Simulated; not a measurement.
# Nd2Pd2K2O6, PBE: a self-consistent calculation at fixed positions

Program: an electronic-structure code (development build), plane waves with its own PAW datasets. The cell is strained, with displaced atoms. It was generated, and needn't be a real material.

## Input

Lengths are in Å, energies in eV and positions fractional. Keys for the starting density, mixing and convergence are left out.

```yaml
crystal:
  lattice:
    - [-0.017328, 4.037899, 0.001714]
    - [6.78157, -2.047954, 0.02427]
    - [1.926049, -0.011458, -7.31352]
  atoms:
    - { symbol: Nd, position: [0.613439, 0.276157, 0.918496] }
    - { symbol: Nd, position: [0.333793, 0.687615, 0.089738] }
    - { symbol: Pd, position: [0.976069, 0.994601, 0.21952] }
    - { symbol: Pd, position: [0.931151, 0.013239, 0.758087] }
    - { symbol: K, position: [0.358917, 0.711075, 0.596292] }
    - { symbol: K, position: [0.640879, 0.332197, 0.44141] }
    - { symbol: O, position: [0.777622, 0.650689, 0.864914] }
    - { symbol: O, position: [0.192773, 0.356892, 0.156795] }
    - { symbol: O, position: [0.475858, 0.961245, 0.801608] }
    - { symbol: O, position: [0.514205, 0.01729, 0.198565] }
    - { symbol: O, position: [0.163176, 0.310276, 0.735735] }
    - { symbol: O, position: [0.888278, 0.702943, 0.302015] }
kpoints:
  mp_grid: { grid: [5, 3, 3], shift: [0.5, 0.0, 0.5] }
magnetization:
  spin_polarized: false
scf:
  occupations: { method: fermi_dirac }
  lower_state_search: "off"
hamiltonian:
  pseudopotentials: { kind: paw }
  xc: pbe
basis:
  ecutwfc: 420
```

## Result

- Free energy: -35090.8542 eV per cell, -2924.2379 eV per atom (its zero depends on the PAW datasets)
- Energy extrapolated to zero smearing: -35090.2572 eV per cell
- Valence electrons: 118
- k-points at the start of the run: 23
- Spin: not polarised

Electrons near each atom are the smooth valence density's integral over a sphere (radii in Å: Nd 1.40, Pd 1.40, K 1.40, O 0.95). The spheres may overlap, only waves up to 11 Å⁻¹ are summed, and the values aren't ionic charges.

| Atom | Electrons |
|---|---|
| Nd 1 | 11.51 |
| Nd 2 | 11.52 |
| Pd 3 | 17.59 |
| Pd 4 | 17.74 |
| K 5 | 7.90 |
| K 6 | 7.88 |
| O 7 | 5.53 |
| O 8 | 5.57 |
| O 9 | 5.74 |
| O 10 | 5.67 |
| O 11 | 5.63 |
| O 12 | 5.62 |

Long-wave Fourier components of the smooth valence density, as its integral over the cell times exp(-iG·r), in electrons:

| h k l | d, Å | Re | Im |
|---|---|---|---|
| 0 0 1 | 7.321 | 19.0 | 1.21 |
| 0 1 0 | 6.556 | 20.9 | 0.38 |
| 0 1 1 | 5.638 | 11.0 | 0.48 |
| 0 1 -1 | 4.369 | -2.84 | -2.48 |
| 1 -1 0 | 3.868 | 11.1 | 7.48 |
| 1 0 0 | 3.850 | 6.56 | 4.78 |
| 0 0 2 | 3.660 | -30.5 | -3.01 |
| 0 1 2 | 3.604 | -22.7 | -3.94 |
| 1 -1 -1 | 3.531 | 5.39 | 2.89 |
| 1 0 1 | 3.515 | -6.67 | -5.33 |
| 1 -1 1 | 3.319 | -5.35 | 1.98 |
| 0 2 1 | 3.319 | 2.63 | -6.69 |
| 1 0 -1 | 3.310 | 2.42 | 2.87 |
| 0 2 0 | 3.278 | 3.71 | -0.02 |

This state isn't known to be the ground state.
